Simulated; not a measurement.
# Pd2Ga4Tm2, PBE +U: a self-consistent calculation at fixed positions

Program: an electronic-structure code (development build), plane waves with its own PAW datasets. The cell is strained, with displaced atoms. It was generated, and needn't be a real material.

## Input

Lengths are in Å, energies in eV and positions fractional. Keys for the starting density, mixing and convergence are left out.

```yaml
crystal:
  lattice:
    - [4.283603, -0.029388, 0.032691]
    - [2.175478, -4.89465, 0.050976]
    - [-0.04936, 0.045628, -6.271072]
  atoms:
    - { symbol: Pd, position: [0.824101, 0.443794, 0.681331] }
    - { symbol: Pd, position: [0.142619, 0.60476, 0.237639] }
    - { symbol: Ga, position: [0.427688, 0.254529, 0.928993] }
    - { symbol: Ga, position: [0.573318, 0.759279, 0.409557] }
    - { symbol: Ga, position: [0.69883, 0.716231, 0.033944] }
    - { symbol: Ga, position: [0.438076, 0.17165, 0.509435] }
    - { symbol: Tm, position: [0.108327, 0.83293, 0.773125] }
    - { symbol: Tm, position: [0.914071, 0.170333, 0.264256] }
kpoints:
  mp_grid: { grid: [5, 4, 3], shift: [0.0, 0.0, 0.5] }
magnetization:
  spin_polarized: true
scf:
  occupations: { method: fermi_dirac }
hamiltonian:
  pseudopotentials: { kind: paw }
  xc: pbe
  hubbard:
    projectors: all-electron-ortho-atomic
    sites:
      - { species: Pd, l: d, u_eff: 1.51 }
      - { species: Tm, l: f, u_eff: 2.14 }
basis:
  ecutwfc: 420
```

## Result

- Free energy: -54901.1245 eV per cell, -6862.6406 eV per atom (its zero depends on the PAW datasets)
- Energy extrapolated to zero smearing: -54901.0021 eV per cell
- Valence electrons: 134
- k-points at the start of the run: 31
- Spin: collinear
- Total spin moment of the cell: about 2.9 μB

Electrons near each atom are the smooth valence density's integral over a sphere (radii in Å: Pd 1.40, Ga 1.40, Tm 1.40). The spheres may overlap, only waves up to 11 Å⁻¹ are summed, and the values aren't ionic charges. The spin moments are the program's own, from other spheres that don't overlap.

| Atom | Electrons | Spin moment, μB |
|---|---|---|
| Pd 1 | 17.56 | 0.00 |
| Pd 2 | 17.82 | 0.00 |
| Ga 3 | 12.16 | 0.00 |
| Ga 4 | 12.82 | 0.00 |
| Ga 5 | 12.70 | 0.00 |
| Ga 6 | 12.58 | 0.00 |
| Tm 7 | 21.01 | 1.42 |
| Tm 8 | 21.13 | 1.44 |

Long-wave Fourier components of the smooth valence density, as its integral over the cell times exp(-iG·r), in electrons:

| h k l | d, Å | Re | Im |
|---|---|---|---|
| 0 0 1 | 6.270 | -3.97 | -4.63 |
| 0 1 0 | 4.879 | -3.94 | 4.91 |
| 1 1 0 | 3.942 | 4.21 | -0.78 |
| 1 0 0 | 3.902 | 12.9 | 5.48 |
| 0 1 -1 | 3.877 | 3.00 | 7.65 |
| 0 1 1 | 3.824 | -8.34 | 6.91 |
| 1 1 -1 | 3.367 | 1.28 | 9.88 |
| 1 0 -1 | 3.325 | -0.89 | 0.51 |
| 1 1 1 | 3.308 | 1.24 | 14.1 |
| 1 0 1 | 3.301 | 9.31 | -5.70 |
| 0 0 2 | 3.135 | -23.7 | 7.25 |
| 0 1 -2 | 2.655 | 4.77 | -17.8 |
| 0 1 2 | 2.621 | 1.45 | 7.46 |
| 1 2 0 | 2.607 | 15.2 | 2.32 |

This state isn't known to be the ground state. An open f shell has many self-consistent states, and a run often ends in a higher one.
